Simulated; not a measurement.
# Si2NdCo2, PBE: a self-consistent calculation at fixed positions

Program: an electronic-structure code (development build), plane waves with its own PAW datasets. The cell matches entry 1521865 of the Crystallography Open Database, at 1.008 times its volume per atom.

## Input

Lengths are in Å, energies in eV and positions fractional. Keys for the starting density, mixing and convergence are left out.

```yaml
crystal:
  lattice:
    - [0.0, 3.969953, 0.0]
    - [3.969953, 0.0, 0.0]
    - [1.984977, 1.984977, -4.967454]
  atoms:
    - { symbol: Si, position: [0.38, 0.38, 0.24] }
    - { symbol: Si, position: [0.62, 0.62, 0.76] }
    - { symbol: Nd, position: [0.0, 0.0, 0.0] }
    - { symbol: Co, position: [0.75, 0.25, 0.5] }
    - { symbol: Co, position: [0.25, 0.75, 0.5] }
kpoints:
  mp_grid: { grid: [5, 5, 4], shift: [0.5, 0.5, 0.5] }
magnetization:
  spin_polarized: false
scf:
  occupations: { method: fermi_dirac }
  lower_state_search: "off"
hamiltonian:
  pseudopotentials: { kind: paw }
  xc: pbe
basis:
  ecutwfc: 420
```

## Result

- Free energy: -18857.0831 eV per cell, -3771.4166 eV per atom (its zero depends on the PAW datasets)
- Energy extrapolated to zero smearing: -18856.7870 eV per cell
- Valence electrons: 56
- k-points at the start of the run: 30
- Spin: not polarised

Electrons near each atom are the smooth valence density's integral over a sphere (radii in Å: Si 1.40, Nd 1.40, Co 1.39). The spheres may overlap, only waves up to 11 Å⁻¹ are summed, and the values aren't ionic charges.

| Atom | Electrons |
|---|---|
| Si 1 | 3.70 |
| Si 2 | 3.70 |
| Nd 3 | 11.58 |
| Co 4 | 16.81 |
| Co 5 | 16.81 |

Long-wave Fourier components of the smooth valence density, as its integral over the cell times exp(-iG·r), in electrons:

| h k l | d, Å | Re | Im |
|---|---|---|---|
| 0 0 1 | 4.968 | -19.6 | 0.00 |
| 0 1 0 | 3.687 | 5.67 | 0.00 |
| 0 1 1 | 3.687 | 5.67 | 0.00 |
| 1 0 0 | 3.687 | 5.67 | 0.00 |
| 1 0 1 | 3.687 | 5.67 | 0.00 |
| 1 1 1 | 2.807 | -16.7 | 0.00 |
| 1 -1 0 | 2.807 | -16.7 | 0.00 |
| 0 1 2 | 2.543 | 5.85 | 0.00 |
| 0 1 -1 | 2.543 | 5.85 | 0.00 |
| 1 0 2 | 2.543 | 5.85 | 0.00 |
| 1 0 -1 | 2.543 | 5.85 | 0.00 |
| 0 0 2 | 2.484 | 26.3 | 0.00 |
| 1 1 0 | 2.444 | 27.1 | 0.00 |
| 1 1 2 | 2.444 | 27.1 | 0.00 |

This state isn't known to be the ground state.
